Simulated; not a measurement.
# HgIn, PBE: a self-consistent calculation at fixed positions

Program: an electronic-structure code (development build), plane waves with its own PAW datasets. The cell is a known structure type with other elements put in, at an estimated volume. It was generated, and needn't be a real material.

## Input

Lengths are in Å, energies in eV and positions fractional. Keys for the starting density, mixing and convergence are left out.

```yaml
crystal:
  lattice:
    - [3.607767, 0.0, 0.0]
    - [0.0, 3.607767, 0.0]
    - [0.0, 0.0, 3.607767]
  atoms:
    - { symbol: Hg, position: [0.0, 0.0, 0.0] }
    - { symbol: In, position: [0.5, 0.5, 0.5] }
kpoints:
  mp_grid: { grid: [5, 5, 5], shift: [0.5, 0.5, 0.5] }
magnetization:
  spin_polarized: false
scf:
  occupations: { method: fermi_dirac }
  lower_state_search: "off"
hamiltonian:
  pseudopotentials: { kind: paw }
  xc: pbe
basis:
  ecutwfc: 420
```

## Result

- Free energy: -19411.1910 eV per cell, -9705.5955 eV per atom (its zero depends on the PAW datasets)
- Energy extrapolated to zero smearing: -19411.1685 eV per cell
- Valence electrons: 33
- k-points at the start of the run: 10
- Spin: not polarised

Electrons near each atom are the smooth valence density's integral over a sphere (radii in Å: Hg 1.40, In 1.40). The spheres may overlap, only waves up to 11 Å⁻¹ are summed, and the values aren't ionic charges.

| Atom | Electrons |
|---|---|
| Hg 1 | 18.60 |
| In 2 | 11.38 |

Long-wave Fourier components of the smooth valence density, as the integral over the cell of the density times exp(-iG·r), in electrons:

| h k l | d, Å | Re | Im |
|---|---|---|---|
| 0 0 1 | 3.608 | 5.59 | 0.00 |
| 0 1 0 | 3.608 | 5.59 | 0.00 |
| 1 0 0 | 3.608 | 5.59 | 0.00 |
| 0 1 1 | 2.551 | 17.1 | 0.00 |
| 0 1 -1 | 2.551 | 17.1 | 0.00 |
| 1 0 1 | 2.551 | 17.1 | 0.00 |
| 1 0 -1 | 2.551 | 17.1 | 0.00 |
| 1 1 0 | 2.551 | 17.1 | 0.00 |
| 1 -1 0 | 2.551 | 17.1 | 0.00 |
| 1 1 1 | 2.083 | 3.21 | 0.00 |
| 1 1 -1 | 2.083 | 3.21 | 0.00 |
| 1 -1 1 | 2.083 | 3.21 | 0.00 |
| 1 -1 -1 | 2.083 | 3.21 | 0.00 |
| 0 0 2 | 1.804 | 10.5 | 0.00 |

This state isn't known to be the ground state.
